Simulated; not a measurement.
# Lu2Si4N4, Hartree-Fock: a self-consistent calculation at fixed positions

Program: an electronic-structure code (development build), plane waves with its own PAW datasets. The cell is a known structure type with other elements put in, at an estimated volume. It was generated, and needn't be a real material.

## Input

Lengths are in Å, energies in eV and positions fractional. Keys for the starting density, mixing and convergence are left out.

```yaml
crystal:
  lattice:
    - [5.873677, 0.0, 0.0]
    - [0.0, 5.873677, 0.0]
    - [0.0, 0.0, 3.804997]
  atoms:
    - { symbol: Lu, position: [0.0, 0.0, 0.0] }
    - { symbol: Lu, position: [0.5, 0.5, 0.0] }
    - { symbol: Si, position: [0.3629, 0.8629, 0.5] }
    - { symbol: Si, position: [0.1371, 0.3629, 0.5] }
    - { symbol: Si, position: [0.6371, 0.1371, 0.5] }
    - { symbol: Si, position: [0.8629, 0.6371, 0.5] }
    - { symbol: "N", position: [0.1618, 0.6618, 0.5] }
    - { symbol: "N", position: [0.3382, 0.1618, 0.5] }
    - { symbol: "N", position: [0.8382, 0.3382, 0.5] }
    - { symbol: "N", position: [0.6618, 0.8382, 0.5] }
kpoints:
  mp_grid: { grid: [2, 2, 4], shift: [0, 0, 0] }
magnetization:
  spin_polarized: false
scf:
  occupations: { method: fermi_dirac }
hamiltonian:
  pseudopotentials: { kind: paw }
  xc: hf
basis:
  ecutwfc: 420
```

## Result

The hybrid ran on the mesh above. Its free energy and density were then corrected to a 3×3×5 mesh, by adding the change that a PBE run showed between the two meshes.

- Free energy: -33208.4596 eV per cell, -3320.8460 eV per atom (its zero depends on the PAW datasets)
- Valence electrons: 86
- k-points at the start of the run: 9
- Spin: not polarised

Electrons near each atom are the smooth valence density's integral over a sphere (radii in Å: Lu 1.40, Si 1.40, N 1.02). The spheres may overlap, only waves up to 11 Å⁻¹ are summed, and the values aren't ionic charges.

| Atom | Electrons |
|---|---|
| Lu 1 | 22.80 |
| Lu 2 | 22.80 |
| Si 3 | 5.31 |
| Si 4 | 5.31 |
| Si 5 | 5.31 |
| Si 6 | 5.31 |
| N 7 | 5.40 |
| N 8 | 5.40 |
| N 9 | 5.40 |
| N 10 | 5.40 |

Long-wave Fourier components of the smooth valence density, as its integral over the cell times exp(-iG·r), in electrons:

| h k l | d, Å | Re | Im |
|---|---|---|---|
| 1 1 0 | 4.153 | 31.9 | 0.00 |
| 1 -1 0 | 4.153 | 31.9 | 0.00 |
| 0 0 1 | 3.805 | 16.5 | 0.00 |
| 0 2 0 | 2.937 | 27.1 | 0.00 |
| 2 0 0 | 2.937 | 27.1 | 0.00 |
| 1 1 1 | 2.806 | 37.5 | 0.00 |
| 1 1 -1 | 2.806 | 37.5 | 0.00 |
| 1 -1 1 | 2.806 | 37.5 | 0.00 |
| 1 -1 -1 | 2.806 | 37.5 | 0.00 |
| 1 2 0 | 2.627 | -7.26 | 0.00 |
| 1 -2 0 | 2.627 | 7.26 | 0.00 |
| 2 1 0 | 2.627 | 7.26 | 0.00 |
| 2 -1 0 | 2.627 | -7.26 | 0.00 |
| 0 2 1 | 2.325 | 33.7 | 0.00 |

This state isn't known to be the ground state.
